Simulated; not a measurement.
# AuTb2Si4Al6, a composed functional: a self-consistent calculation at fixed positions

Program: an electronic-structure code (development build), plane waves with its own PAW datasets. The cell matches entry 4312598 of the Crystallography Open Database, at 1.044 times its volume per atom.

## Input

Lengths are in Å, energies in eV and positions fractional. Keys for the starting density, mixing and convergence are left out.

```yaml
crystal:
  lattice:
    - [2.121895, 3.675229, 0.0]
    - [-2.121895, 3.675229, 0.0]
    - [0.0, -2.450152, 17.059551]
  atoms:
    - { symbol: Au, position: [0.0, 0.0, 0.0] }
    - { symbol: Tb, position: [0.43416, 0.43426, 0.30258] }
    - { symbol: Tb, position: [0.56584, 0.56574, 0.69742] }
    - { symbol: Si, position: [0.13521, 0.13521, 0.40563] }
    - { symbol: Si, position: [0.86479, 0.86479, 0.59437] }
    - { symbol: Al, position: [0.68281, 0.68271, 0.04833] }
    - { symbol: Al, position: [0.31719, 0.31729, 0.95167] }
    - { symbol: Al, position: [0.81467, 0.81457, 0.44391] }
    - { symbol: Al, position: [0.18533, 0.18543, 0.55609] }
    - { symbol: Si, position: [0.73393, 0.73383, 0.20169] }
    - { symbol: Si, position: [0.26607, 0.26617, 0.79831] }
    - { symbol: Al, position: [0.05152, 0.05152, 0.15456] }
    - { symbol: Al, position: [0.94848, 0.94848, 0.84544] }
kpoints:
  mp_grid: { grid: [5, 5, 1], shift: [0.5, 0.5, 0.5] }
magnetization:
  spin_polarized: false
scf:
  occupations: { method: fermi_dirac }
  lower_state_search: "off"
hamiltonian:
  pseudopotentials: { kind: paw }
  xc: { exchange: pbe, correlation: pbe }
basis:
  ecutwfc: 420
```

## Result

- Free energy: -38800.2633 eV per cell, -2984.6356 eV per atom (its zero depends on the PAW datasets)
- Energy extrapolated to zero smearing: -38799.3861 eV per cell
- Valence electrons: 91
- k-points at the start of the run: 13
- Spin: not polarised

Electrons near each atom are the smooth valence density's integral over a sphere (radii in Å: Au 1.40, Tb 1.40, Si 1.40, Al 1.40). The spheres may overlap, only waves up to 11 Å⁻¹ are summed, and the values aren't ionic charges.

| Atom | Electrons |
|---|---|
| Au 1 | 18.22 |
| Tb 2 | 16.87 |
| Tb 3 | 16.87 |
| Si 4 | 3.46 |
| Si 5 | 3.46 |
| Al 6 | 2.20 |
| Al 7 | 2.20 |
| Al 8 | 2.11 |
| Al 9 | 2.11 |
| Si 10 | 3.40 |
| Si 11 | 3.40 |
| Al 12 | 2.07 |
| Al 13 | 2.07 |

Long-wave Fourier components of the smooth valence density, as its integral over the cell times exp(-iG·r), in electrons:

| h k l | d, Å | Re | Im |
|---|---|---|---|
| 0 0 1 | 17.060 | 5.82 | 0.00 |
| 0 0 2 | 8.530 | -7.07 | 0.00 |
| 0 0 3 | 5.686 | 36.9 | 0.00 |
| 0 0 4 | 4.265 | 19.7 | 0.00 |
| 0 1 0 | 3.666 | -7.03 | 0.00 |
| 1 0 0 | 3.666 | -7.02 | 0.00 |
| 1 1 -1 | 3.666 | -6.98 | 0.00 |
| 0 1 -1 | 3.638 | 26.5 | 0.00 |
| 1 0 -1 | 3.638 | 26.5 | 0.00 |
| 1 1 0 | 3.638 | 26.5 | 0.00 |
| 0 1 1 | 3.532 | 11.1 | 0.00 |
| 1 0 1 | 3.532 | 11.1 | 0.00 |
| 1 1 -2 | 3.532 | 11.1 | 0.00 |
| 0 1 -2 | 3.459 | 22.3 | 0.00 |

This state isn't known to be the ground state.
